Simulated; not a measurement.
# Ni2F6Tl2, r2SCAN +U: a self-consistent calculation at fixed positions

Program: an electronic-structure code (development build), plane waves with its own PAW datasets. The cell is a known structure type with other elements put in, at an estimated volume. It was generated, and needn't be a real material.

## Input

Lengths are in Å, energies in eV and positions fractional. Keys for the starting density, mixing and convergence are left out.

```yaml
crystal:
  lattice:
    - [0.0, 4.06080896, 4.06080896]
    - [4.06080896, 0.0, 4.06080896]
    - [4.06080896, 4.06080896, 0.0]
  atoms:
    - { symbol: Ni, position: [0.0, 0.0, 0.0], spin: 2.0 }
    - { symbol: Ni, position: [0.5, 0.5, 0.5], spin: -2.0 }
    - { symbol: F, position: [0.75, 0.25, 0.25] }
    - { symbol: F, position: [0.25, 0.75, 0.75] }
    - { symbol: F, position: [0.25, 0.75, 0.25] }
    - { symbol: F, position: [0.75, 0.25, 0.75] }
    - { symbol: F, position: [0.25, 0.25, 0.75] }
    - { symbol: F, position: [0.75, 0.75, 0.25] }
    - { symbol: Tl, position: [0.25, 0.25, 0.25] }
    - { symbol: Tl, position: [0.75, 0.75, 0.75] }
kpoints:
  mp_grid: { grid: [4, 4, 4], shift: [0.0, 0.0, 0.0] }
magnetization:
  spin_polarized: true
scf:
  occupations: { method: fermi_dirac }
hamiltonian:
  pseudopotentials: { kind: paw }
  xc: r2scan
  hubbard:
    projectors: all-electron-ortho-atomic
    sites: [{ species: Ni, l: d, u_eff: 6.28 }]
basis:
  ecutwfc: 500
```

## Result

- Free energy: -39469.0906 eV per cell, -3946.9091 eV per atom (its zero depends on the PAW datasets)
- Energy extrapolated to zero smearing: -39469.0906 eV per cell
- Valence electrons: 104
- k-points at the start of the run: 8
- Spin: collinear
- Total spin moment of the cell: about 0.0 μB

Electrons near each atom are the smooth valence density's integral over a sphere (radii in Å: Ni 1.38, F 0.96, Tl 1.40). The spheres may overlap, only waves up to 11 Å⁻¹ are summed, and the values aren't ionic charges. The spin moments are the program's own, from other spheres that don't overlap.

| Atom | Electrons | Spin moment, μB |
|---|---|---|
| Ni 1 | 17.39 | 1.79 |
| Ni 2 | 17.39 | -1.79 |
| F 3 | 6.75 | 0.00 |
| F 4 | 6.75 | 0.00 |
| F 5 | 6.75 | 0.00 |
| F 6 | 6.75 | 0.00 |
| F 7 | 6.75 | 0.00 |
| F 8 | 6.75 | 0.00 |
| Tl 9 | 11.17 | 0.00 |
| Tl 10 | 11.17 | 0.00 |

Long-wave Fourier components of the smooth valence density, as its integral over the cell times exp(-iG·r), in electrons:

| h k l | d, Å | Re | Im |
|---|---|---|---|
| 0 1 1 | 4.061 | 24.4 | 0.00 |
| 1 0 1 | 4.061 | 24.4 | 0.00 |
| 1 1 0 | 4.061 | 24.4 | 0.00 |
| 0 1 -1 | 2.871 | 28.7 | 0.00 |
| 1 0 -1 | 2.871 | 28.7 | 0.00 |
| 1 1 2 | 2.871 | 28.7 | 0.00 |
| 1 2 1 | 2.871 | 28.7 | 0.00 |
| 1 -1 0 | 2.871 | 28.7 | 0.00 |
| 2 1 1 | 2.871 | 28.7 | 0.00 |
| 0 0 2 | 2.345 | -14.7 | 0.00 |
| 0 2 0 | 2.345 | -14.7 | 0.00 |
| 2 0 0 | 2.345 | -14.7 | 0.00 |
| 2 2 2 | 2.345 | -14.7 | 0.00 |
| 0 2 2 | 2.030 | 53.6 | 0.00 |

This state isn't known to be the ground state.
